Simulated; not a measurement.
# MgTb, r2SCANh: a self-consistent calculation at fixed positions

Program: an electronic-structure code (development build), plane waves with its own PAW datasets. The cell is a known structure type with other elements put in, at an estimated volume. It was generated, and needn't be a real material.

## Input

Lengths are in Å, energies in eV and positions fractional. Keys for the starting density, mixing and convergence are left out.

```yaml
crystal:
  lattice:
    - [3.83347, 0.0, 0.0]
    - [0.0, 3.83347, 0.0]
    - [0.0, 0.0, 3.83347]
  atoms:
    - { symbol: Mg, position: [0.0, 0.0, 0.0] }
    - { symbol: Tb, position: [0.5, 0.5, 0.5] }
kpoints:
  mp_grid: { grid: [3, 3, 3], shift: [0, 0, 0] }
magnetization:
  spin_polarized: false
scf:
  occupations: { method: fermi_dirac }
hamiltonian:
  pseudopotentials: { kind: paw }
  xc: r2scanh
basis:
  ecutwfc: 500
```

## Result

The hybrid ran on the mesh above. Its free energy and density were then corrected to a 5×5×5 mesh, by adding the change that an r2SCAN run showed between the two meshes.

- Free energy: -11876.0519 eV per cell, -5938.0259 eV per atom (its zero depends on the PAW datasets)
- Valence electrons: 29
- Spin: not polarised

Electrons near each atom are the smooth valence density's integral over a sphere (radii in Å: Mg 1.40, Tb 1.40). The spheres may overlap, only waves up to 11 Å⁻¹ are summed, and the values aren't ionic charges.

| Atom | Electrons |
|---|---|
| Mg 1 | 8.96 |
| Tb 2 | 16.65 |

Long-wave Fourier components of the smooth valence density, as its integral over the cell times exp(-iG·r), in electrons:

| h k l | d, Å | Re | Im |
|---|---|---|---|
| 0 0 1 | 3.833 | -5.59 | 0.00 |
| 0 1 0 | 3.833 | -5.59 | 0.00 |
| 1 0 0 | 3.833 | -5.59 | 0.00 |
| 0 1 1 | 2.711 | 17.3 | 0.00 |
| 0 1 -1 | 2.711 | 17.3 | 0.00 |
| 1 0 1 | 2.711 | 17.3 | 0.00 |
| 1 0 -1 | 2.711 | 17.3 | 0.00 |
| 1 1 0 | 2.711 | 17.3 | 0.00 |
| 1 -1 0 | 2.711 | 17.3 | 0.00 |
| 1 1 1 | 2.213 | -2.75 | 0.00 |
| 1 1 -1 | 2.213 | -2.75 | 0.00 |
| 1 -1 1 | 2.213 | -2.75 | 0.00 |
| 1 -1 -1 | 2.213 | -2.75 | 0.00 |
| 0 0 2 | 1.917 | 12.9 | 0.00 |

This state isn't known to be the ground state.
